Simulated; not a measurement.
# Ba2F2Pb2, PBE: a self-consistent calculation at fixed positions

Program: an electronic-structure code (development build), plane waves with its own PAW datasets. The cell is a known structure type with other elements put in, at an estimated volume. It was generated, and needn't be a real material.

## Input

Lengths are in Å, energies in eV and positions fractional. Keys for the starting density, mixing and convergence are left out.

```yaml
crystal:
  lattice:
    - [4.448986, 0.0, 0.0]
    - [0.0, 4.448986, 0.0]
    - [0.0, 0.0, 7.315377]
  atoms:
    - { symbol: Ba, position: [0.25, 0.25, 0.2049] }
    - { symbol: Ba, position: [0.75, 0.75, 0.7951] }
    - { symbol: F, position: [0.75, 0.25, 0.0] }
    - { symbol: F, position: [0.25, 0.75, 0.0] }
    - { symbol: Pb, position: [0.25, 0.25, 0.6472] }
    - { symbol: Pb, position: [0.75, 0.75, 0.3528] }
kpoints:
  mp_grid: { grid: [4, 4, 3], shift: [0.0, 0.0, 0.5] }
magnetization:
  spin_polarized: false
scf:
  occupations: { method: fermi_dirac }
  lower_state_search: "off"
hamiltonian:
  pseudopotentials: { kind: paw }
  xc: pbe
basis:
  ecutwfc: 420
```

## Result

- Free energy: -37332.5588 eV per cell, -6222.0931 eV per atom (its zero depends on the PAW datasets)
- Energy extrapolated to zero smearing: -37332.4862 eV per cell
- Valence electrons: 62
- k-points at the start of the run: 12
- Spin: not polarised

Electrons near each atom are the smooth valence density's integral over a sphere (radii in Å: Ba 1.40, F 0.96, Pb 1.40). The spheres may overlap, only waves up to 11 Å⁻¹ are summed, and the values aren't ionic charges.

| Atom | Electrons |
|---|---|
| Ba 1 | 7.45 |
| Ba 2 | 7.45 |
| F 3 | 6.69 |
| F 4 | 6.69 |
| Pb 5 | 12.09 |
| Pb 6 | 12.09 |

Long-wave Fourier components of the smooth valence density, as its integral over the cell times exp(-iG·r), in electrons:

| h k l | d, Å | Re | Im |
|---|---|---|---|
| 0 0 1 | 7.315 | 3.03 | 0.00 |
| 0 1 1 | 3.801 | 5.29 | 0.00 |
| 0 1 -1 | 3.801 | -5.29 | 0.00 |
| 1 0 1 | 3.801 | 5.29 | 0.00 |
| 1 0 -1 | 3.801 | -5.29 | 0.00 |
| 0 0 2 | 3.658 | -0.64 | 0.00 |
| 1 1 0 | 3.146 | -11.8 | 0.00 |
| 1 -1 0 | 3.146 | 11.8 | 0.00 |
| 1 1 1 | 2.890 | 17.6 | 0.00 |
| 1 1 -1 | 2.890 | 17.6 | 0.00 |
| 1 -1 1 | 2.890 | -17.6 | 0.00 |
| 1 -1 -1 | 2.890 | -17.6 | 0.00 |
| 0 1 2 | 2.825 | -16.7 | 0.00 |
| 0 1 -2 | 2.825 | 16.7 | 0.00 |

This state isn't known to be the ground state.
